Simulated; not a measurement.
# SnK2Cl6, r2SCAN: a self-consistent calculation at fixed positions

Program: an electronic-structure code (development build), plane waves with its own PAW datasets. The cell is strained, with displaced atoms. It was generated, and needn't be a real material.

## Input

Lengths are in Å, energies in eV and positions fractional. Keys for the starting density, mixing and convergence are left out.

```yaml
crystal:
  lattice:
    - [-0.141238, 5.06104, 5.00181]
    - [5.255611, -0.148664, 5.009236]
    - [5.032837, 4.845692, 0.07411]
  atoms:
    - { symbol: Sn, position: [0.018352, 0.981902, 0.002835] }
    - { symbol: K, position: [0.28221, 0.25871, 0.181358] }
    - { symbol: K, position: [0.751084, 0.712186, 0.793681] }
    - { symbol: Cl, position: [0.76256, 0.218732, 0.257832] }
    - { symbol: Cl, position: [0.269843, 0.790988, 0.217041] }
    - { symbol: Cl, position: [0.250935, 0.746662, 0.726124] }
    - { symbol: Cl, position: [0.791686, 0.231777, 0.727267] }
    - { symbol: Cl, position: [0.195209, 0.244771, 0.783661] }
    - { symbol: Cl, position: [0.751355, 0.771337, 0.224194] }
kpoints:
  mp_grid: { grid: [3, 3, 3], shift: [0.5, 0.5, 0.0] }
magnetization:
  spin_polarized: false
scf:
  occupations: { method: methfessel_paxton, width: 0.1913 }
  lower_state_search: "off"
hamiltonian:
  pseudopotentials: { kind: paw }
  xc: r2scan
basis:
  ecutwfc: 500
```

## Result

- Free energy: -15639.2178 eV per cell, -1737.6909 eV per atom (its zero depends on the PAW datasets)
- Energy extrapolated to zero smearing: -15639.2178 eV per cell
- Valence electrons: 74
- k-points at the start of the run: 14
- Spin: not polarised

Electrons near each atom are the smooth valence density's integral over a sphere (radii in Å: Sn 1.40, K 1.40, Cl 1.28). The spheres may overlap, only waves up to 11 Å⁻¹ are summed, and the values aren't ionic charges.

| Atom | Electrons |
|---|---|
| Sn 1 | 12.33 |
| K 2 | 7.78 |
| K 3 | 7.78 |
| Cl 4 | 6.22 |
| Cl 5 | 6.26 |
| Cl 6 | 6.19 |
| Cl 7 | 6.23 |
| Cl 8 | 6.36 |
| Cl 9 | 6.24 |

Long-wave Fourier components of the smooth valence density, as the integral over the cell of the density times exp(-iG·r), in electrons:

| h k l | d, Å | Re | Im |
|---|---|---|---|
| 0 1 0 | 5.988 | 13.7 | 0.92 |
| 1 0 0 | 5.980 | 13.4 | -0.91 |
| 1 1 1 | 5.769 | 9.19 | -0.16 |
| 0 0 1 | 5.656 | 17.8 | 0.22 |
| 0 1 1 | 5.204 | 8.48 | -2.75 |
| 1 0 1 | 5.018 | 8.33 | 0.76 |
| 1 1 0 | 4.968 | 8.56 | -3.21 |
| 1 -1 0 | 3.748 | 11.9 | -0.09 |
| 1 2 1 | 3.624 | 11.6 | -1.01 |
| 1 0 -1 | 3.564 | 10.7 | -6.61 |
| 2 1 1 | 3.556 | 12.6 | -0.76 |
| 0 1 -1 | 3.506 | 11.0 | 4.06 |
| 1 1 2 | 3.490 | 10.5 | -0.47 |
| 0 2 1 | 3.189 | 9.40 | 1.44 |

This state isn't known to be the ground state.
